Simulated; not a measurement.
# K2MnSe2O6, PBE +U: a self-consistent calculation at fixed positions

Program: an electronic-structure code (development build), plane waves with its own PAW datasets. The cell is a crystal's, with a point defect. It was generated, and needn't be a real material.

## Input

Lengths are in Å, energies in eV and positions fractional. Keys for the starting density, mixing and convergence are left out.

```yaml
crystal:
  lattice:
    - [2.784661, 4.956846, -0.075774]
    - [-2.849406, 4.994227, 0.040577]
    - [-0.107354, -3.339544, 6.219965]
  atoms:
    - { symbol: K, position: [0.224999, 0.184661, 0.586389] }
    - { symbol: K, position: [0.793257, 0.809042, 0.404517] }
    - { symbol: Mn, position: [0.024077, 0.982135, 0.999095], spin: 4.5 }
    - { symbol: Se, position: [0.629651, 0.626748, 0.877767] }
    - { symbol: O, position: [0.420647, 0.365551, 0.130039] }
    - { symbol: O, position: [0.754386, 0.266928, 0.737031] }
    - { symbol: O, position: [0.735365, 0.749451, 0.766214] }
    - { symbol: O, position: [0.279997, 0.756934, 0.765879] }
    - { symbol: Se, position: [0.274933, 0.711524, 0.245538] }
    - { symbol: O, position: [0.712711, 0.243462, 0.216129] }
    - { symbol: O, position: [0.221114, 0.264511, 0.224775] }
kpoints:
  mp_grid: { grid: [4, 4, 3], shift: [0.0, 0.0, 0.5] }
magnetization:
  spin_polarized: true
scf:
  occupations: { method: gaussian, width: 0.0425 }
hamiltonian:
  pseudopotentials: { kind: paw }
  xc: pbe
  hubbard:
    projectors: all-electron-ortho-atomic
    sites: [{ species: Mn, l: d, u: 5.6, j: 0.92 }]
basis:
  ecutwfc: 420
```

## Result

- Free energy: -21308.2010 eV per cell, -1937.1092 eV per atom (its zero depends on the PAW datasets)
- Energy extrapolated to zero smearing: -21308.2008 eV per cell
- Valence electrons: 101
- k-points at the start of the run: 26
- Spin: collinear
- Total spin moment of the cell: about 4.9 μB

Electrons near each atom are the smooth valence density's integral over a sphere (radii in Å: K 1.40, Mn 1.40, Se 1.40, O 0.95). The spheres may overlap, only waves up to 11 Å⁻¹ are summed, and the values aren't ionic charges. The spin moments are the program's own, from other spheres that don't overlap.

| Atom | Electrons | Spin moment, μB |
|---|---|---|
| K 1 | 7.87 | 0.00 |
| K 2 | 7.90 | 0.00 |
| Mn 3 | 14.06 | 4.06 |
| Se 4 | 16.89 | 0.00 |
| O 5 | 5.82 | 0.05 |
| O 6 | 5.64 | -0.01 |
| O 7 | 5.78 | 0.00 |
| O 8 | 5.81 | 0.01 |
| Se 9 | 15.76 | -0.03 |
| O 10 | 5.73 | 0.03 |
| O 11 | 5.42 | 0.19 |

Eigenvalues of the Hubbard occupation matrices (spin up; spin down):

- Mn 3 3d: 0.90 0.98 0.99 1.00 1.00; 0.02 0.03 0.04 0.09 0.14

Long-wave Fourier components of the smooth valence density, as its integral over the cell times exp(-iG·r), in electrons:

| h k l | d, Å | Re | Im |
|---|---|---|---|
| 0 0 1 | 6.204 | 17.7 | -2.97 |
| 1 1 -1 | 4.816 | 0.95 | 2.13 |
| 0 1 0 | 4.803 | 1.20 | 15.0 |
| 1 0 0 | 4.668 | -1.96 | -2.76 |
| 1 0 -1 | 4.388 | 19.9 | 5.37 |
| 1 1 0 | 4.374 | 19.8 | -8.39 |
| 0 1 -1 | 4.298 | 4.48 | 6.08 |
| 0 1 1 | 3.440 | -5.61 | 4.29 |
| 1 1 -2 | 3.411 | -19.3 | 2.36 |
| 1 0 1 | 3.300 | -17.3 | 0.52 |
| 0 0 2 | 3.102 | -17.8 | 4.04 |
| 1 0 -2 | 3.016 | 32.0 | 7.91 |
| 1 1 1 | 2.970 | 34.4 | -12.3 |
| 0 1 -2 | 2.925 | 38.2 | -1.17 |

This state isn't known to be the ground state.
